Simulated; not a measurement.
# CuCd2P2O8, a composed functional: a self-consistent calculation at fixed positions

Program: an electronic-structure code (development build), plane waves with its own PAW datasets. The cell is a slab in vacuum. It was generated, and needn't be a real material.

## Input

Lengths are in Å, energies in eV and positions fractional. Keys for the starting density, mixing and convergence are left out.

```yaml
crystal:
  lattice:
    - [8.401775, 0.0, 0.0]
    - [-3.148463, 6.676821, 0.0]
    - [0.0, 0.0, 14.140687]
  atoms:
    - { symbol: Cu, position: [0.813701, 0.861385, 0.070345] }
    - { symbol: Cd, position: [0.285052, 0.040988, 0.129348] }
    - { symbol: Cd, position: [0.366101, 0.683697, 0.002247] }
    - { symbol: P, position: [0.568775, 0.925677, 0.196977] }
    - { symbol: P, position: [0.58118, 0.440527, 0.130028] }
    - { symbol: O, position: [0.579956, 0.262081, 0.058422] }
    - { symbol: O, position: [0.08479, 0.4456, 0.088688] }
    - { symbol: O, position: [0.419803, 0.364736, 0.177818] }
    - { symbol: O, position: [0.748666, 0.006864, 0.169795] }
    - { symbol: O, position: [0.050505, 0.098977, 0.066567] }
    - { symbol: O, position: [0.610262, 0.62041, 0.072541] }
    - { symbol: O, position: [0.402624, 0.859616, 0.152171] }
    - { symbol: O, position: [0.255286, 0.900661, 0.001574] }
kpoints:
  mp_grid: { grid: [3, 3, 1], shift: [0.5, 0.0, 0.0] }
magnetization:
  spin_polarized: false
scf:
  occupations: { method: gaussian, width: 0.021 }
  lower_state_search: "off"
hamiltonian:
  pseudopotentials: { kind: paw }
  xc:
    exchange: { pbe: { weight: 1.0, kappa: 0.496, mu: 0.107 } }
    correlation: pbe
basis:
  ecutwfc: 420
```

## Result

- Free energy: -28797.5331 eV per cell, -2215.1949 eV per atom (its zero depends on the PAW datasets)
- Energy extrapolated to zero smearing: -28797.5269 eV per cell
- Valence electrons: 117
- k-points at the start of the run: 5
- Spin: not polarised

Electrons near each atom are the smooth valence density's integral over a sphere (radii in Å: Cu 1.40, Cd 1.40, P 1.39, O 0.95). The spheres may overlap, only waves up to 11 Å⁻¹ are summed, and the values aren't ionic charges.

| Atom | Electrons |
|---|---|
| Cu 1 | 18.68 |
| Cd 2 | 18.89 |
| Cd 3 | 18.50 |
| P 4 | 8.13 |
| P 5 | 8.79 |
| O 6 | 5.60 |
| O 7 | 5.14 |
| O 8 | 5.94 |
| O 9 | 5.89 |
| O 10 | 5.28 |
| O 11 | 5.90 |
| O 12 | 5.98 |
| O 13 | 5.42 |

Long-wave Fourier components of the smooth valence density, as the integral over the cell of the density times exp(-iG·r), in electrons:

| h k l | d, Å | Re | Im |
|---|---|---|---|
| 0 0 1 | 14.141 | 90.9 | -56.1 |
| 1 0 0 | 7.599 | -25.4 | -16.0 |
| 0 0 2 | 7.070 | 36.7 | -71.6 |
| 1 0 1 | 6.694 | -19.4 | -0.29 |
| 1 0 -1 | 6.694 | -13.3 | -26.6 |
| 0 1 0 | 6.677 | 26.3 | 21.6 |
| 1 -1 0 | 6.603 | 11.1 | 5.62 |
| 0 1 1 | 6.038 | 17.0 | 2.69 |
| 0 1 -1 | 6.038 | 16.8 | 41.2 |
| 1 -1 1 | 5.983 | 5.47 | -2.56 |
| 1 -1 -1 | 5.983 | 12.9 | 15.3 |
| 1 0 2 | 5.176 | -2.80 | 3.07 |
| 1 0 -2 | 5.176 | 1.61 | -17.2 |
| 0 1 2 | 4.854 | -0.39 | -1.10 |

This state isn't known to be the ground state.
